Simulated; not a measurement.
# Ag4In2Li2, PBEsol: a self-consistent calculation at fixed positions

Program: an electronic-structure code (development build), plane waves with its own PAW datasets. The cell is strained, with displaced atoms. It was generated, and needn't be a real material.

## Input

Lengths are in Å, energies in eV and positions fractional. Keys for the starting density, mixing and convergence are left out.

```yaml
crystal:
  lattice:
    - [-3.224096, 6.51821, 3.251204]
    - [3.218019, 0.012668, 3.219791]
    - [3.235483, 3.267196, -0.004796]
  atoms:
    - { symbol: Ag, position: [0.13971, 0.402162, 0.208258] }
    - { symbol: Ag, position: [0.636869, 0.886708, 0.259937] }
    - { symbol: Ag, position: [0.394879, 0.14695, 0.743254] }
    - { symbol: Ag, position: [0.871537, 0.654675, 0.716937] }
    - { symbol: In, position: [0.976937, 0.966118, 0.035768] }
    - { symbol: In, position: [0.494136, 0.526444, 0.005395] }
    - { symbol: Li, position: [0.240837, 0.789236, 0.509917] }
    - { symbol: Li, position: [0.75412, 0.279226, 0.454713] }
kpoints:
  mp_grid: { grid: [3, 5, 5], shift: [0.5, 0.0, 0.0] }
magnetization:
  spin_polarized: false
scf:
  occupations: { method: fermi_dirac }
  lower_state_search: "off"
hamiltonian:
  pseudopotentials: { kind: paw }
  xc: pbesol
basis:
  ecutwfc: 420
```

## Result

- Free energy: -41547.1552 eV per cell, -5193.3944 eV per atom (its zero depends on the PAW datasets)
- Energy extrapolated to zero smearing: -41547.1242 eV per cell
- Valence electrons: 108
- k-points at the start of the run: 38
- Spin: not polarised

Electrons near each atom are the smooth valence density's integral over a sphere (radii in Å: Ag 1.40, In 1.40, Li 1.40). The spheres may overlap, only waves up to 11 Å⁻¹ are summed, and the values aren't ionic charges.

| Atom | Electrons |
|---|---|
| Ag 1 | 18.13 |
| Ag 2 | 18.19 |
| Ag 3 | 18.12 |
| Ag 4 | 18.18 |
| In 5 | 11.66 |
| In 6 | 11.65 |
| Li 7 | 2.80 |
| Li 8 | 2.88 |

Long-wave Fourier components of the smooth valence density, as the integral over the cell of the density times exp(-iG·r), in electrons:

| h k l | d, Å | Re | Im |
|---|---|---|---|
| 1 0 0 | 7.494 | -1.86 | 2.98 |
| 1 0 1 | 3.928 | 0.79 | -7.34 |
| 0 1 1 | 3.896 | -1.95 | -1.76 |
| 0 1 0 | 3.887 | -0.25 | 4.96 |
| 0 0 1 | 3.750 | 12.8 | -2.56 |
| 2 0 0 | 3.747 | 11.4 | 3.02 |
| 1 1 1 | 3.742 | 14.0 | 0.14 |
| 1 -1 0 | 3.723 | 15.6 | 0.49 |
| 2 0 1 | 3.260 | -32.3 | 2.63 |
| 1 1 0 | 3.230 | -32.5 | 12.1 |
| 1 -1 -1 | 3.228 | -33.3 | 5.62 |
| 2 1 1 | 2.981 | 2.96 | 8.05 |
| 1 0 -1 | 2.974 | 0.94 | -1.42 |
| 2 -1 0 | 2.965 | 2.09 | 2.46 |

This state isn't known to be the ground state.
